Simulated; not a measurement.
# Ru2Si2Gd2, PBE: a self-consistent calculation at fixed positions

Program: an electronic-structure code (development build), plane waves with its own PAW datasets. The cell is strained, with displaced atoms. It was generated, and needn't be a real material.

## Input

Lengths are in Å, energies in eV and positions fractional. Keys for the starting density, mixing and convergence are left out.

```yaml
crystal:
  lattice:
    - [4.105415, -0.05914, -0.016706]
    - [-0.05914, 4.115496, 0.036199]
    - [-0.026366, 0.05713, 6.421091]
  atoms:
    - { symbol: Ru, position: [0.755081, 0.251333, 0.006216] }
    - { symbol: Ru, position: [0.240897, 0.746855, 0.000916] }
    - { symbol: Si, position: [0.252016, 0.243958, 0.175151] }
    - { symbol: Si, position: [0.757673, 0.741715, 0.825495] }
    - { symbol: Gd, position: [0.252219, 0.254214, 0.678786] }
    - { symbol: Gd, position: [0.759015, 0.750808, 0.320348] }
kpoints:
  mp_grid: { grid: [5, 5, 3], shift: [0.0, 0.0, 0.0] }
magnetization:
  spin_polarized: false
scf:
  occupations: { method: fermi_dirac }
  lower_state_search: "off"
hamiltonian:
  pseudopotentials: { kind: paw }
  xc: pbe
basis:
  ecutwfc: 420
```

## Result

- Free energy: -31683.4844 eV per cell, -5280.5807 eV per atom (its zero depends on the PAW datasets)
- Energy extrapolated to zero smearing: -31682.6778 eV per cell
- Valence electrons: 76
- k-points at the start of the run: 38
- Spin: not polarised

Electrons near each atom are the smooth valence density's integral over a sphere (radii in Å: Ru 1.40, Si 1.40, Gd 1.40). The spheres may overlap, only waves up to 11 Å⁻¹ are summed, and the values aren't ionic charges.

| Atom | Electrons |
|---|---|
| Ru 1 | 15.74 |
| Ru 2 | 15.74 |
| Si 3 | 4.15 |
| Si 4 | 4.09 |
| Gd 5 | 15.98 |
| Gd 6 | 16.00 |

Long-wave Fourier components of the smooth valence density, as its integral over the cell times exp(-iG·r), in electrons:

| h k l | d, Å | Re | Im |
|---|---|---|---|
| 0 0 1 | 6.420 | 17.9 | -0.68 |
| 0 1 0 | 4.114 | -0.65 | 0.00 |
| 1 0 0 | 4.104 | 1.73 | -0.01 |
| 0 1 1 | 3.492 | 18.0 | -0.41 |
| 1 0 -1 | 3.470 | -18.0 | 0.76 |
| 1 0 1 | 3.446 | 19.6 | -0.61 |
| 0 1 -1 | 3.437 | -18.3 | 0.53 |
| 0 0 2 | 3.210 | 4.72 | -0.99 |
| 1 -1 0 | 2.948 | 3.77 | -0.72 |
| 1 1 0 | 2.865 | -3.61 | 1.34 |
| 1 -1 -1 | 2.698 | -24.5 | -0.41 |
| 1 -1 1 | 2.661 | -25.1 | 0.34 |
| 1 1 1 | 2.623 | 24.4 | -0.46 |
| 1 1 -1 | 2.610 | 23.9 | 0.27 |

This state isn't known to be the ground state.
